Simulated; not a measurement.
# CdFeP2O6, r2SCAN: a self-consistent calculation at fixed positions

Program: an electronic-structure code (development build), plane waves with its own PAW datasets. The cell is a known structure type with other elements put in, at an estimated volume. It was generated, and needn't be a real material.

## Input

Lengths are in Å, energies in eV and positions fractional. Keys for the starting density, mixing and convergence are left out.

```yaml
crystal:
  lattice:
    - [2.485034, 4.304201, 0.0]
    - [-2.485034, 4.304201, 0.0]
    - [0.0, -2.869467, 5.424386]
  atoms:
    - { symbol: Cd, position: [0.0, 0.0, 0.0] }
    - { symbol: Fe, position: [0.5, 0.5, 0.5] }
    - { symbol: P, position: [0.2435, 0.2435, 0.7305] }
    - { symbol: P, position: [0.7565, 0.7565, 0.2695] }
    - { symbol: O, position: [0.7618, 0.7662, 0.8367] }
    - { symbol: O, position: [0.3087, 0.7618, 0.8367] }
    - { symbol: O, position: [0.7662, 0.3087, 0.8367] }
    - { symbol: O, position: [0.2382, 0.2338, 0.1633] }
    - { symbol: O, position: [0.6913, 0.2382, 0.1633] }
    - { symbol: O, position: [0.2338, 0.6913, 0.1633] }
kpoints:
  mp_grid: { grid: [4, 4, 4], shift: [0.0, 0.0, 0.5] }
magnetization:
  spin_polarized: false
scf:
  occupations: { method: fermi_dirac }
  lower_state_search: "off"
hamiltonian:
  pseudopotentials: { kind: paw }
  xc: r2scan
basis:
  ecutwfc: 500
```

## Result

- Free energy: -17654.8545 eV per cell, -1765.4855 eV per atom (its zero depends on the PAW datasets)
- Energy extrapolated to zero smearing: -17654.7594 eV per cell
- Valence electrons: 82
- k-points at the start of the run: 12
- Spin: not polarised

Electrons near each atom are the smooth valence density's integral over a sphere (radii in Å: Cd 1.40, Fe 1.40, P 1.39, O 0.95). The spheres may overlap, only waves up to 11 Å⁻¹ are summed, and the values aren't ionic charges.

| Atom | Electrons |
|---|---|
| Cd 1 | 21.72 |
| Fe 2 | 15.12 |
| P 3 | 3.58 |
| P 4 | 3.58 |
| O 5 | 5.64 |
| O 6 | 5.64 |
| O 7 | 5.64 |
| O 8 | 5.64 |
| O 9 | 5.64 |
| O 10 | 5.64 |

Long-wave Fourier components of the smooth valence density, as its integral over the cell times exp(-iG·r), in electrons:

| h k l | d, Å | Re | Im |
|---|---|---|---|
| 0 0 1 | 5.424 | 19.4 | 0.00 |
| 0 1 0 | 4.161 | 1.01 | 0.00 |
| 1 0 0 | 4.161 | 1.01 | 0.00 |
| 1 1 -1 | 4.161 | 1.01 | 0.00 |
| 0 1 -1 | 3.805 | 31.1 | 0.00 |
| 1 0 -1 | 3.805 | 31.1 | 0.00 |
| 1 1 0 | 3.805 | 31.1 | 0.00 |
| 0 1 1 | 2.957 | 18.4 | 0.00 |
| 1 0 1 | 2.957 | 18.4 | 0.00 |
| 1 1 -2 | 2.957 | 18.4 | 0.00 |
| 0 0 2 | 2.712 | 9.42 | 0.00 |
| 0 1 -2 | 2.596 | 10.0 | 0.00 |
| 1 1 1 | 2.596 | 10.0 | 0.00 |
| 1 0 -2 | 2.596 | 10.0 | 0.00 |

This state isn't known to be the ground state.
